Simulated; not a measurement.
# F6AsK, a composed functional: a self-consistent calculation at fixed positions

Program: an electronic-structure code (development build), plane waves with its own PAW datasets. The cell is strained, with displaced atoms. It was generated, and needn't be a real material.

## Input

Lengths are in Å, energies in eV and positions fractional. Keys for the starting density, mixing and convergence are left out.

```yaml
crystal:
  lattice:
    - [3.637974, 2.054826, 2.394714]
    - [-3.730594, 2.196637, 2.411093]
    - [0.076502, -4.256163, 2.40704]
  atoms:
    - { symbol: F, position: [0.283488, 0.260225, 0.929784] }
    - { symbol: F, position: [0.955004, 0.281874, 0.235374] }
    - { symbol: F, position: [0.256219, 0.916479, 0.233554] }
    - { symbol: F, position: [0.088796, 0.766004, 0.742109] }
    - { symbol: F, position: [0.752628, 0.794023, 0.080953] }
    - { symbol: F, position: [0.733297, 0.101824, 0.696797] }
    - { symbol: As, position: [0.962001, 0.965325, 0.967285] }
    - { symbol: K, position: [0.492151, 0.477966, 0.493754] }
kpoints:
  mp_grid: { grid: [4, 4, 4], shift: [0.5, 0.5, 0.5] }
magnetization:
  spin_polarized: false
scf:
  occupations: { method: cold, width: 0.0117 }
  lower_state_search: "off"
hamiltonian:
  pseudopotentials: { kind: paw }
  xc: { exchange: r2scan, correlation: pbe }
basis:
  ecutwfc: 500
```

## Result

- Free energy: -11265.4481 eV per cell, -1408.1810 eV per atom (its zero depends on the PAW datasets)
- Energy extrapolated to zero smearing: -11265.4481 eV per cell
- Valence electrons: 66
- k-points at the start of the run: 32
- Spin: not polarised

Electrons near each atom are the smooth valence density's integral over a sphere (radii in Å: F 0.96, As 1.40, K 1.40). The spheres may overlap, only waves up to 11 Å⁻¹ are summed, and the values aren't ionic charges.

| Atom | Electrons |
|---|---|
| F 1 | 6.72 |
| F 2 | 6.75 |
| F 3 | 6.76 |
| F 4 | 6.92 |
| F 5 | 7.16 |
| F 6 | 6.72 |
| As 7 | 18.03 |
| K 8 | 7.82 |

Long-wave Fourier components of the smooth valence density, as its integral over the cell times exp(-iG·r), in electrons:

| h k l | d, Å | Re | Im |
|---|---|---|---|
| 0 1 0 | 4.831 | 16.4 | 0.59 |
| 0 0 1 | 4.782 | 15.2 | 1.41 |
| 1 0 0 | 4.723 | 14.2 | 0.75 |
| 0 1 -1 | 3.745 | 16.7 | 0.68 |
| 1 -1 0 | 3.682 | 15.6 | -0.36 |
| 1 0 -1 | 3.623 | 17.3 | -0.39 |
| 1 0 1 | 3.148 | 12.4 | 0.88 |
| 1 1 0 | 3.137 | 12.7 | 7.14 |
| 0 1 1 | 3.133 | 14.0 | 5.36 |
| 1 -1 1 | 2.955 | 16.8 | 1.13 |
| 1 1 -1 | 2.915 | 13.0 | -1.48 |
| 1 -1 -1 | 2.882 | 12.2 | -1.09 |
| 0 2 0 | 2.416 | -2.67 | 10.2 |
| 1 1 1 | 2.404 | -22.5 | 7.06 |

This state isn't known to be the ground state.
